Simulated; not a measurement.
# YbN, PBE: a self-consistent calculation at fixed positions

Program: an electronic-structure code (development build), plane waves with its own PAW datasets. The cell matches entry 9008771 of the Crystallography Open Database, at 1.014 times its volume per atom.

## Input

Lengths are in Å, energies in eV and positions fractional. Keys for the starting density, mixing and convergence are left out.

```yaml
crystal:
  lattice:
    - [0.0, 2.403672, 2.403672]
    - [2.403672, 0.0, 2.403672]
    - [2.403672, 2.403672, 0.0]
  atoms:
    - { symbol: Yb, position: [0.0, 0.0, 0.0] }
    - { symbol: "N", position: [0.5, 0.5, 0.5] }
kpoints:
  mp_grid: { grid: [6, 6, 6], shift: [0.0, 0.0, 0.0] }
magnetization:
  spin_polarized: false
scf:
  occupations: { method: fermi_dirac }
  lower_state_search: "off"
hamiltonian:
  pseudopotentials: { kind: paw }
  xc: pbe
basis:
  ecutwfc: 420
```

## Result

- Free energy: -14181.4290 eV per cell, -7090.7145 eV per atom (its zero depends on the PAW datasets)
- Energy extrapolated to zero smearing: -14181.3630 eV per cell
- Valence electrons: 29
- k-points at the start of the run: 16
- Spin: not polarised

Electrons near each atom are the smooth valence density's integral over a sphere (radii in Å: Yb 1.40, N 1.02). The spheres may overlap, only waves up to 11 Å⁻¹ are summed, and the values aren't ionic charges.

| Atom | Electrons |
|---|---|
| Yb 1 | 22.21 |
| N 2 | 4.81 |

Long-wave Fourier components of the smooth valence density, as its integral over the cell times exp(-iG·r), in electrons:

| h k l | d, Å | Re | Im |
|---|---|---|---|
| 0 0 1 | 2.776 | 12.4 | 0.00 |
| 0 1 0 | 2.776 | 12.4 | 0.00 |
| 1 0 0 | 2.776 | 12.4 | 0.00 |
| 1 1 1 | 2.776 | 12.4 | 0.00 |
| 0 1 1 | 2.404 | 16.8 | 0.00 |
| 1 0 1 | 2.404 | 16.8 | 0.00 |
| 1 1 0 | 2.404 | 16.8 | 0.00 |
| 1 1 2 | 1.700 | 11.0 | 0.00 |
| 1 2 1 | 1.700 | 11.0 | 0.00 |
| 1 -1 0 | 1.700 | 11.0 | 0.00 |
| 2 1 1 | 1.700 | 11.0 | 0.00 |
| 0 1 -1 | 1.700 | 11.0 | 0.00 |
| 1 0 -1 | 1.700 | 11.0 | 0.00 |
| 1 -1 1 | 1.450 | 6.55 | 0.00 |

This state isn't known to be the ground state.
